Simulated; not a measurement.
# NiTe2, r2SCAN: a self-consistent calculation at fixed positions

Program: an electronic-structure code (development build), plane waves with its own PAW datasets. The cell is a known structure type with other elements put in, at an estimated volume. It was generated, and needn't be a real material.

## Input

Lengths are in Å, energies in eV and positions fractional. Keys for the starting density, mixing and convergence are left out.

```yaml
crystal:
  lattice:
    - [3.449599, 2.114673, 0.0]
    - [3.449599, -2.114673, 0.0]
    - [-0.003397, 0.0, -4.864659]
  atoms:
    - { symbol: Ni, position: [0.0, 0.0, 0.0] }
    - { symbol: Te, position: [0.6884, 0.6884, 0.7122] }
    - { symbol: Te, position: [0.3116, 0.3116, 0.2878] }
kpoints:
  mp_grid: { grid: [5, 5, 4], shift: [0.5, 0.5, 0.0] }
magnetization:
  spin_polarized: false
scf:
  occupations: { method: gaussian, width: 0.034 }
  lower_state_search: "off"
hamiltonian:
  pseudopotentials: { kind: paw }
  xc: r2scan
basis:
  ecutwfc: 500
```

## Result

- Free energy: -19835.0655 eV per cell, -6611.6885 eV per atom (its zero depends on the PAW datasets)
- Energy extrapolated to zero smearing: -19835.0650 eV per cell
- Valence electrons: 50
- k-points at the start of the run: 33
- Spin: not polarised

Electrons near each atom are the smooth valence density's integral over a sphere (radii in Å: Ni 1.38, Te 1.40). The spheres may overlap, only waves up to 11 Å⁻¹ are summed, and the values aren't ionic charges.

| Atom | Electrons |
|---|---|
| Ni 1 | 17.48 |
| Te 2 | 14.05 |
| Te 3 | 14.05 |

Long-wave Fourier components of the smooth valence density, as the integral over the cell of the density times exp(-iG·r), in electrons:

| h k l | d, Å | Re | Im |
|---|---|---|---|
| 0 0 1 | 4.865 | 10.1 | 0.00 |
| 0 1 0 | 3.606 | 6.59 | 0.00 |
| 1 0 0 | 3.606 | 6.59 | 0.00 |
| 1 1 0 | 3.450 | -0.41 | 0.00 |
| 0 1 -1 | 2.897 | 31.3 | 0.00 |
| 1 0 -1 | 2.897 | 31.3 | 0.00 |
| 0 1 1 | 2.896 | -1.33 | 0.00 |
| 1 0 1 | 2.896 | -1.33 | 0.00 |
| 1 1 -1 | 2.815 | 4.18 | 0.00 |
| 1 1 1 | 2.813 | 28.1 | 0.00 |
| 0 0 2 | 2.432 | -1.44 | 0.00 |
| 1 -1 0 | 2.115 | 23.8 | 0.00 |
| 1 2 0 | 2.020 | 21.6 | 0.00 |
| 2 1 0 | 2.020 | 21.6 | 0.00 |

This state isn't known to be the ground state. Spin polarisation was switched off, and a magnetic state may lie much lower.
